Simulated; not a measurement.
# CuC2O6, r2SCAN50: a self-consistent calculation at fixed positions

Program: an electronic-structure code (development build), plane waves with its own PAW datasets. The cell is a crystal's, with a point defect. It was generated, and needn't be a real material.

## Input

Lengths are in Å, energies in eV and positions fractional. Keys for the starting density, mixing and convergence are left out.

```yaml
crystal:
  lattice:
    - [4.666086, -0.111653, 0.093454]
    - [-2.429737, 4.030468, -0.06054]
    - [0.16501, -2.666919, 5.091134]
  atoms:
    - { symbol: Cu, position: [0.011318, 0.019808, 0.996184] }
    - { symbol: C, position: [0.239384, 0.517286, 0.766703] }
    - { symbol: C, position: [0.75195, 0.480425, 0.235877] }
    - { symbol: O, position: [0.5051, 0.473973, 0.754171] }
    - { symbol: O, position: [0.226156, 0.749753, 0.749778] }
    - { symbol: O, position: [0.980402, 0.207814, 0.730702] }
    - { symbol: O, position: [0.457556, 0.49604, 0.264169] }
    - { symbol: O, position: [0.745174, 0.201278, 0.220314] }
    - { symbol: O, position: [0.052892, 0.794537, 0.274255] }
kpoints:
  mp_grid: { grid: [3, 3, 2], shift: [0, 0, 0] }
magnetization:
  spin_polarized: false
scf:
  occupations: { method: fermi_dirac }
hamiltonian:
  pseudopotentials: { kind: paw }
  xc: r2scan50
basis:
  ecutwfc: 500
```

## Result

The hybrid ran on the mesh above. Its free energy and density were then corrected to a 5×5×4 mesh, by adding the change that an r2SCAN run showed between the two meshes.

- Free energy: -10523.0457 eV per cell, -1169.2273 eV per atom (its zero depends on the PAW datasets)
- Valence electrons: 63
- k-points at the start of the run: 10
- Spin: not polarised

Electrons near each atom are the smooth valence density's integral over a sphere (radii in Å: Cu 1.40, C 1.06, O 0.95). The spheres may overlap, only waves up to 11 Å⁻¹ are summed, and the values aren't ionic charges.

| Atom | Electrons |
|---|---|
| Cu 1 | 18.38 |
| C 2 | 6.44 |
| C 3 | 5.46 |
| O 4 | 5.73 |
| O 5 | 6.12 |
| O 6 | 5.97 |
| O 7 | 5.71 |
| O 8 | 5.95 |
| O 9 | 5.83 |

Long-wave Fourier components of the smooth valence density, as its integral over the cell times exp(-iG·r), in electrons:

| h k l | d, Å | Re | Im |
|---|---|---|---|
| 0 0 1 | 5.079 | 16.4 | 0.45 |
| 1 -1 0 | 3.927 | 15.3 | 1.65 |
| 0 1 -1 | 3.848 | 15.2 | -1.86 |
| 1 0 0 | 3.841 | 16.3 | -3.30 |
| 1 -1 1 | 3.672 | 4.03 | 2.14 |
| 0 1 0 | 3.514 | 5.19 | -2.54 |
| 1 0 -1 | 3.455 | 3.79 | -1.31 |
| 1 0 1 | 2.781 | 21.7 | 1.26 |
| 0 1 -2 | 2.756 | 25.4 | -0.66 |
| 1 -1 -1 | 2.741 | 20.8 | 0.18 |
| 0 0 2 | 2.539 | -12.6 | 0.36 |
| 1 -1 2 | 2.492 | 14.8 | 2.72 |
| 0 1 1 | 2.411 | 12.8 | -3.23 |
| 1 0 -2 | 2.375 | 9.75 | 0.88 |

This state isn't known to be the ground state.
